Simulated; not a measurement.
# Er2Ru4, PBE +U: a self-consistent calculation at fixed positions

Program: an electronic-structure code (development build), plane waves with its own PAW datasets. The cell is a known structure type with other elements put in, at an estimated volume. It was generated, and needn't be a real material.

## Input

Lengths are in Å, energies in eV and positions fractional. Keys for the starting density, mixing and convergence are left out.

```yaml
crystal:
  lattice:
    - [0.0, 6.89713989, 0.0]
    - [3.98206608, 0.0, 0.0]
    - [0.0, 0.0, 3.87259739]
  atoms:
    - { symbol: Er, position: [0.0, 0.0, 0.0], spin: 3.0 }
    - { symbol: Er, position: [0.5, 0.5, 0.0], spin: 3.0 }
    - { symbol: Ru, position: [0.33335, 0.99995, 0.5], spin: 2.0 }
    - { symbol: Ru, position: [0.83335, 0.49995, 0.5], spin: 2.0 }
    - { symbol: Ru, position: [0.16665, 0.49995, 0.5], spin: 2.0 }
    - { symbol: Ru, position: [0.66665, 0.99995, 0.5], spin: 2.0 }
kpoints:
  mp_grid: { grid: [3, 5, 5], shift: [0.5, 0.0, 0.0] }
magnetization:
  spin_polarized: true
scf:
  occupations: { method: cold, width: 0.0391 }
hamiltonian:
  pseudopotentials: { kind: paw }
  xc: pbe
  hubbard:
    projectors: all-electron-ortho-atomic
    sites:
      - { species: Er, l: f, u_eff: 7.44 }
      - { species: Ru, l: d, u_eff: 1.43 }
basis:
  ecutwfc: 420
```

## Result

- Free energy: -47680.9772 eV per cell, -7946.8295 eV per atom (its zero depends on the PAW datasets)
- Energy extrapolated to zero smearing: -47680.9772 eV per cell
- Valence electrons: 108
- k-points at the start of the run: 38 (the crystal's symmetry wasn't imposed)
- Spin: collinear
- Total spin moment of the cell: about 6.2 μB

Electrons near each atom are the smooth valence density's integral over a sphere (radii in Å: Er 1.40, Ru 1.40). The spheres may overlap, only waves up to 11 Å⁻¹ are summed, and the values aren't ionic charges. The spin moments are the program's own, from other spheres that don't overlap.

| Atom | Electrons | Spin moment, μB |
|---|---|---|
| Er 1 | 19.96 | 3.04 |
| Er 2 | 19.96 | 3.04 |
| Ru 3 | 15.77 | 0.01 |
| Ru 4 | 15.77 | 0.01 |
| Ru 5 | 15.77 | 0.01 |
| Ru 6 | 15.77 | 0.01 |

Long-wave Fourier components of the smooth valence density, as its integral over the cell times exp(-iG·r), in electrons:

| h k l | d, Å | Re | Im |
|---|---|---|---|
| 0 0 1 | 3.873 | -13.6 | 0.00 |
| 1 1 0 | 3.449 | 9.59 | -0.01 |
| 1 -1 0 | 3.449 | 9.59 | 0.01 |
| 2 0 0 | 3.449 | 9.60 | 0.00 |
| 1 1 1 | 2.575 | 42.1 | 0.01 |
| 1 1 -1 | 2.575 | 42.1 | 0.01 |
| 1 -1 1 | 2.575 | 42.1 | -0.01 |
| 1 -1 -1 | 2.575 | 42.1 | -0.01 |
| 2 0 1 | 2.575 | 42.1 | 0.00 |
| 2 0 -1 | 2.575 | 42.1 | 0.00 |
| 0 2 0 | 1.991 | 43.0 | 0.01 |
| 3 1 0 | 1.991 | 43.0 | 0.01 |
| 3 -1 0 | 1.991 | 43.0 | -0.01 |
| 0 0 2 | 1.936 | 41.1 | 0.00 |

This state isn't known to be the ground state. An open f shell has many self-consistent states, and a run often ends in a higher one.
